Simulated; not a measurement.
# Ge4HoCo6, PBE: a self-consistent calculation at fixed positions

Program: an electronic-structure code (development build), plane waves with its own PAW datasets. The cell is a slab in vacuum. It was generated, and needn't be a real material.

## Input

Lengths are in Å, energies in eV and positions fractional. Keys for the starting density, mixing and convergence are left out.

```yaml
crystal:
  lattice:
    - [10.292444, 0.0, 0.0]
    - [1.192679, -4.872298, 0.0]
    - [0.0, 0.0, 10.098031]
  atoms:
    - { symbol: Ge, position: [0.142409, 0.840132, 0.130352] }
    - { symbol: Ge, position: [0.053092, 0.388445, 0.038012] }
    - { symbol: Ho, position: [0.249314, 0.301144, 0.230852] }
    - { symbol: Co, position: [0.964638, 0.207777, 0.235953] }
    - { symbol: Co, position: [0.803701, 0.50424, 0.102837] }
    - { symbol: Co, position: [0.936436, 0.679958, 0.250449] }
    - { symbol: Co, position: [0.565207, 0.397221, 0.246813] }
    - { symbol: Co, position: [0.589928, 0.908379, 0.228465] }
    - { symbol: Co, position: [0.38755, 0.728858, 0.067916] }
    - { symbol: Ge, position: [0.781478, 0.012296, 0.112842] }
    - { symbol: Ge, position: [0.421674, 0.23418, 0.045358] }
kpoints:
  mp_grid: { grid: [2, 4, 1], shift: [0.5, 0.5, 0.0] }
magnetization:
  spin_polarized: false
scf:
  occupations: { method: fermi_dirac }
  lower_state_search: "off"
hamiltonian:
  pseudopotentials: { kind: paw }
  xc: pbe
basis:
  ecutwfc: 420
```

## Result

- Free energy: -59242.6467 eV per cell, -5385.6952 eV per atom (its zero depends on the PAW datasets)
- Energy extrapolated to zero smearing: -59241.9066 eV per cell
- Valence electrons: 179
- k-points at the start of the run: 4
- Spin: not polarised

Electrons near each atom are the smooth valence density's integral over a sphere (radii in Å: Ge 1.40, Ho 1.40, Co 1.39). The spheres may overlap, only waves up to 11 Å⁻¹ are summed, and the values aren't ionic charges.

| Atom | Electrons |
|---|---|
| Ge 1 | 12.88 |
| Ge 2 | 12.81 |
| Ho 3 | 19.05 |
| Co 4 | 16.59 |
| Co 5 | 16.50 |
| Co 6 | 16.48 |
| Co 7 | 16.11 |
| Co 8 | 16.22 |
| Co 9 | 16.27 |
| Ge 10 | 12.90 |
| Ge 11 | 12.83 |

Long-wave Fourier components of the smooth valence density, as its integral over the cell times exp(-iG·r), in electrons:

| h k l | d, Å | Re | Im |
|---|---|---|---|
| 0 0 1 | 10.098 | 79.9 | -128 |
| 1 0 0 | 9.997 | 7.11 | 2.41 |
| 1 0 1 | 7.104 | 9.40 | -13.2 |
| 1 0 -1 | 7.104 | -7.94 | 2.21 |
| 0 0 2 | 5.049 | -40.9 | -73.5 |
| 2 0 0 | 4.999 | 16.5 | 12.3 |
| 0 1 0 | 4.872 | -13.9 | -13.2 |
| 1 1 0 | 4.858 | -17.7 | -0.25 |
| 1 0 2 | 4.507 | -5.04 | -17.9 |
| 1 0 -2 | 4.507 | -9.68 | -10.2 |
| 2 0 1 | 4.480 | -1.83 | 4.67 |
| 2 0 -1 | 4.480 | -1.86 | 29.4 |
| 0 1 1 | 4.388 | -16.4 | 5.42 |
| 0 1 -1 | 4.388 | 2.73 | -7.66 |

This state isn't known to be the ground state.
